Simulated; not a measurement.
# Mg8F23K8, PBE: a self-consistent calculation at fixed positions

Program: an electronic-structure code (development build), plane waves with its own PAW datasets. The cell is a crystal's, with a point defect. It was generated, and needn't be a real material.

## Input

Lengths are in Å, energies in eV and positions fractional. Keys for the starting density, mixing and convergence are left out.

```yaml
crystal:
  lattice:
    - [7.96035858, 0.0, 0.0]
    - [0.0, 7.96035858, 0.0]
    - [0.0, 0.0, 7.96035858]
  atoms:
    - { symbol: Mg, position: [0.0, 0.0, 0.0] }
    - { symbol: Mg, position: [0.0, 0.0, 0.5] }
    - { symbol: Mg, position: [0.0, 0.5, 0.0] }
    - { symbol: Mg, position: [0.0, 0.5, 0.5] }
    - { symbol: Mg, position: [0.5, 0.0, 0.0] }
    - { symbol: Mg, position: [0.5, 0.0, 0.5] }
    - { symbol: Mg, position: [0.5, 0.5, 0.002534839], spin: 0.5 }
    - { symbol: Mg, position: [0.5, 0.5, 0.497465161], spin: 0.5 }
    - { symbol: F, position: [0.25, 0.0, 0.0] }
    - { symbol: F, position: [0.25, 0.0, 0.5] }
    - { symbol: F, position: [0.25, 0.5, 0.0] }
    - { symbol: F, position: [0.25, 0.5, 0.5] }
    - { symbol: F, position: [0.75, 0.0, 0.0] }
    - { symbol: F, position: [0.75, 0.0, 0.5] }
    - { symbol: F, position: [0.75, 0.5, 0.0] }
    - { symbol: F, position: [0.75, 0.5, 0.5] }
    - { symbol: F, position: [0.0, 0.25, 0.0] }
    - { symbol: F, position: [0.0, 0.25, 0.5] }
    - { symbol: F, position: [0.0, 0.75, 0.0] }
    - { symbol: F, position: [0.0, 0.75, 0.5] }
    - { symbol: F, position: [0.5, 0.25, 0.0] }
    - { symbol: F, position: [0.5, 0.25, 0.5] }
    - { symbol: F, position: [0.5, 0.75, 0.0] }
    - { symbol: F, position: [0.5, 0.75, 0.5] }
    - { symbol: F, position: [0.0, 0.0, 0.25] }
    - { symbol: F, position: [0.0, 0.0, 0.75] }
    - { symbol: F, position: [0.0, 0.5, 0.25] }
    - { symbol: F, position: [0.0, 0.5, 0.75] }
    - { symbol: F, position: [0.5, 0.0, 0.25] }
    - { symbol: F, position: [0.5, 0.0, 0.75] }
    - { symbol: F, position: [0.5, 0.5, 0.25] }
    - { symbol: K, position: [0.25, 0.25, 0.25] }
    - { symbol: K, position: [0.25, 0.25, 0.75] }
    - { symbol: K, position: [0.25, 0.75, 0.25] }
    - { symbol: K, position: [0.25, 0.75, 0.75] }
    - { symbol: K, position: [0.75, 0.25, 0.25] }
    - { symbol: K, position: [0.75, 0.25, 0.75] }
    - { symbol: K, position: [0.75, 0.75, 0.25] }
    - { symbol: K, position: [0.75, 0.75, 0.75] }
kpoints:
  mp_grid: { grid: [3, 3, 3], shift: [0.5, 0.5, 0.5] }
magnetization:
  spin_polarized: true
scf:
  occupations: { method: gaussian, width: 0.0377 }
hamiltonian:
  pseudopotentials: { kind: paw }
  xc: pbe
basis:
  ecutwfc: 420
```

## Result

- Free energy: -46345.2238 eV per cell, -1188.3391 eV per atom (its zero depends on the PAW datasets)
- Energy extrapolated to zero smearing: -46345.2238 eV per cell
- Valence electrons: 313
- k-points at the start of the run: 6
- Spin: collinear

Electrons near each atom are the smooth valence density's integral over a sphere (radii in Å: Mg 1.40, F 0.96, K 1.40). The spheres may overlap, only waves up to 11 Å⁻¹ are summed, and the values aren't ionic charges. The spin moments are the program's own, from other spheres that don't overlap.

| Atom | Electrons | Spin moment, μB |
|---|---|---|
| Mg 1 | 9.90 | 0.00 |
| Mg 2 | 9.90 | 0.00 |
| Mg 3 | 9.90 | 0.00 |
| Mg 4 | 9.90 | 0.00 |
| Mg 5 | 9.90 | 0.00 |
| Mg 6 | 9.90 | 0.00 |
| Mg 7 | 9.73 | -0.02 |
| Mg 8 | 9.73 | -0.02 |
| F 9 | 6.76 | 0.00 |
| F 10 | 6.76 | 0.00 |
| F 11 | 6.76 | -0.01 |
| F 12 | 6.76 | -0.01 |
| F 13 | 6.76 | 0.00 |
| F 14 | 6.76 | 0.00 |
| F 15 | 6.76 | -0.01 |
| F 16 | 6.76 | -0.01 |
| F 17 | 6.76 | 0.00 |
| F 18 | 6.76 | 0.00 |
| F 19 | 6.76 | 0.00 |
| F 20 | 6.76 | 0.00 |
| F 21 | 6.76 | -0.01 |
| F 22 | 6.76 | -0.01 |
| F 23 | 6.76 | -0.01 |
| F 24 | 6.76 | -0.01 |
| F 25 | 6.76 | 0.00 |
| F 26 | 6.76 | 0.00 |
| F 27 | 6.76 | 0.00 |
| F 28 | 6.76 | 0.00 |
| F 29 | 6.76 | 0.00 |
| F 30 | 6.76 | 0.00 |
| F 31 | 6.77 | 0.00 |
| K 32 | 7.87 | 0.00 |
| K 33 | 7.87 | -0.01 |
| K 34 | 7.87 | 0.00 |
| K 35 | 7.87 | -0.01 |
| K 36 | 7.87 | 0.00 |
| K 37 | 7.87 | -0.01 |
| K 38 | 7.87 | 0.00 |
| K 39 | 7.87 | -0.01 |

Long-wave Fourier components of the smooth valence density, as its integral over the cell times exp(-iG·r), in electrons:

| h k l | d, Å | Re | Im |
|---|---|---|---|
| 0 0 1 | 7.960 | 0.00 | -7.02 |
| 0 1 0 | 7.960 | 6.77 | 0.00 |
| 1 0 0 | 7.960 | 6.77 | 0.00 |
| 0 1 1 | 5.629 | 0.00 | 6.78 |
| 0 1 -1 | 5.629 | 0.00 | -6.78 |
| 1 0 1 | 5.629 | 0.00 | 6.78 |
| 1 0 -1 | 5.629 | 0.00 | -6.78 |
| 1 1 0 | 5.629 | -6.52 | 0.00 |
| 1 -1 0 | 5.629 | -6.52 | 0.00 |
| 1 1 1 | 4.596 | 0.00 | -6.54 |
| 1 1 -1 | 4.596 | 0.00 | 6.54 |
| 1 -1 1 | 4.596 | 0.00 | -6.54 |
| 1 -1 -1 | 4.596 | 0.00 | 6.54 |
| 0 0 2 | 3.980 | 68.6 | 0.00 |

This state isn't known to be the ground state.
